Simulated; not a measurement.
# Zn8Cl4N4, PBEsol: a self-consistent calculation at fixed positions

Program: an electronic-structure code (development build), plane waves with its own PAW datasets. The cell is disordered. It was generated, and needn't be a real material.

## Input

Lengths are in Å, energies in eV and positions fractional. Keys for the starting density, mixing and convergence are left out.

```yaml
crystal:
  lattice:
    - [5.872986, 1.477096, 0.195508]
    - [1.046834, 7.346549, 0.586974]
    - [0.686167, 0.512214, 6.630076]
  atoms:
    - { symbol: Zn, position: [0.464935, 0.839914, 0.284502] }
    - { symbol: Zn, position: [0.589676, 0.171605, 0.123404] }
    - { symbol: Zn, position: [0.338767, 0.669456, 0.98809] }
    - { symbol: Zn, position: [0.816314, 0.42378, 0.894359] }
    - { symbol: Zn, position: [0.607243, 0.42946, 0.392706] }
    - { symbol: Zn, position: [0.089672, 0.686509, 0.378131] }
    - { symbol: Zn, position: [0.334865, 0.375633, 0.765411] }
    - { symbol: Zn, position: [0.810682, 0.108818, 0.71299] }
    - { symbol: Cl, position: [0.03933, 0.343425, 0.524567] }
    - { symbol: Cl, position: [0.691285, 0.809871, 0.90694] }
    - { symbol: Cl, position: [0.069049, 0.051873, 0.038202] }
    - { symbol: Cl, position: [0.126763, 0.412492, 0.145816] }
    - { symbol: "N", position: [0.693275, 0.862421, 0.550287] }
    - { symbol: "N", position: [0.06254, 0.759219, 0.725849] }
    - { symbol: "N", position: [0.060219, 0.070189, 0.383943] }
    - { symbol: "N", position: [0.254468, 0.047135, 0.706348] }
kpoints:
  mp_grid: { grid: [3, 3, 3], shift: [0.5, 0.5, 0.5] }
magnetization:
  spin_polarized: false
scf:
  occupations: { method: fermi_dirac }
  lower_state_search: "off"
hamiltonian:
  pseudopotentials: { kind: paw }
  xc: pbesol
basis:
  ecutwfc: 420
```

## Result

- Free energy: -31985.8499 eV per cell, -1999.1156 eV per atom (its zero depends on the PAW datasets)
- Energy extrapolated to zero smearing: -31985.6699 eV per cell
- Valence electrons: 144
- k-points at the start of the run: 14
- Spin: not polarised

Electrons near each atom are the smooth valence density's integral over a sphere (radii in Å: Zn 1.40, Cl 1.28, N 1.02). The spheres may overlap, only waves up to 11 Å⁻¹ are summed, and the values aren't ionic charges.

| Atom | Electrons |
|---|---|
| Zn 1 | 10.91 |
| Zn 2 | 10.91 |
| Zn 3 | 10.96 |
| Zn 4 | 10.95 |
| Zn 5 | 10.91 |
| Zn 6 | 10.89 |
| Zn 7 | 10.92 |
| Zn 8 | 10.94 |
| Cl 9 | 6.17 |
| Cl 10 | 6.11 |
| Cl 11 | 6.12 |
| Cl 12 | 6.20 |
| N 13 | 4.22 |
| N 14 | 4.29 |
| N 15 | 4.27 |
| N 16 | 4.20 |

Long-wave Fourier components of the smooth valence density, as its integral over the cell times exp(-iG·r), in electrons:

| h k l | d, Å | Re | Im |
|---|---|---|---|
| 0 1 0 | 6.836 | -6.06 | -4.76 |
| 0 0 1 | 6.560 | 5.80 | 1.73 |
| 1 0 0 | 5.581 | -2.31 | -0.47 |
| 1 1 0 | 5.387 | 15.2 | 4.72 |
| 0 1 1 | 5.050 | 9.28 | -2.73 |
| 1 1 1 | 4.608 | -4.36 | -2.72 |
| 0 1 -1 | 4.470 | -13.9 | -2.39 |
| 1 0 1 | 4.464 | -15.1 | 10.2 |
| 1 0 -1 | 4.065 | -3.06 | -12.5 |
| 1 1 -1 | 3.827 | 8.57 | -2.43 |
| 1 -1 0 | 3.712 | -13.2 | 9.00 |
| 1 2 0 | 3.544 | 0.54 | -6.57 |
| 0 2 0 | 3.418 | -5.40 | 7.84 |
| 1 2 1 | 3.394 | 10.3 | 18.2 |

This state isn't known to be the ground state.
